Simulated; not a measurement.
# PrO2, LDA +U with spin-orbit coupling: a self-consistent calculation at fixed positions

Program: an electronic-structure code (development build), plane waves with its own PAW datasets. The cell is a known structure type with other elements put in, at an estimated volume. It was generated, and needn't be a real material.

## Input

Lengths are in Å, energies in eV and positions fractional. Keys for the starting density, mixing and convergence are left out.

```yaml
crystal:
  lattice:
    - [0.0, 2.73975606, 2.73975606]
    - [2.73975606, 0.0, 2.73975606]
    - [2.73975606, 2.73975606, 0.0]
  atoms:
    - { symbol: Pr, position: [0.0, 0.0, 0.0] }
    - { symbol: O, position: [0.25, 0.25, 0.25] }
    - { symbol: O, position: [0.75, 0.75, 0.75] }
kpoints:
  mp_grid: { grid: [6, 6, 6], shift: [0.0, 0.0, 0.0] }
magnetization:
  noncollinear: true
  spin_orbit: true
scf:
  occupations: { method: gaussian, width: 0.0167 }
hamiltonian:
  pseudopotentials: { kind: paw_fr }
  xc: lda
  hubbard:
    projectors: all-electron-ortho-atomic
    sites: [{ species: Pr, l: f, u_eff: 4.9 }]
basis:
  ecutwfc: 420
```

## Result

- Free energy: -7870.8717 eV per cell, -2623.6239 eV per atom (its zero depends on the PAW datasets)
- Energy extrapolated to zero smearing: -7870.8714 eV per cell
- Valence electrons: 25
- k-points at the start of the run: 112 (the crystal's symmetry wasn't imposed)
- Spin: spinor wavefunctions, with every site's spin moment under 0.01 μB

Electrons near each atom are the smooth valence density's integral over a sphere (radii in Å: Pr 1.40, O 0.95). The spheres may overlap, only waves up to 11 Å⁻¹ are summed, and the values aren't ionic charges.

| Atom | Electrons |
|---|---|
| Pr 1 | 10.43 |
| O 2 | 5.63 |
| O 3 | 5.63 |

Eigenvalues of the Hubbard occupation matrices (spin and orbital together):

- Pr 1 4f: 0.02 0.02 0.02 0.02 0.02 0.02 0.02 0.02 0.03 0.03 0.09 0.09 0.76 0.76

Long-wave Fourier components of the smooth valence density, as its integral over the cell times exp(-iG·r), in electrons:

| h k l | d, Å | Re | Im |
|---|---|---|---|
| 0 0 1 | 3.164 | 5.96 | 0.00 |
| 0 1 0 | 3.164 | 5.96 | 0.00 |
| 1 0 0 | 3.164 | 5.96 | 0.00 |
| 1 1 1 | 3.164 | 5.96 | 0.00 |
| 0 1 1 | 2.740 | -3.66 | 0.00 |
| 1 0 1 | 2.740 | -3.66 | 0.00 |
| 1 1 0 | 2.740 | -3.66 | 0.00 |
| 0 1 -1 | 1.937 | 7.81 | 0.00 |
| 1 0 -1 | 1.937 | 7.81 | 0.00 |
| 1 1 2 | 1.937 | 7.81 | 0.00 |
| 1 2 1 | 1.937 | 7.81 | 0.00 |
| 1 -1 0 | 1.937 | 7.81 | 0.00 |
| 2 1 1 | 1.937 | 7.81 | 0.00 |
| 0 1 2 | 1.652 | 1.00 | 0.00 |

This state isn't known to be the ground state. An open f shell has many self-consistent states, and a run often ends in a higher one.
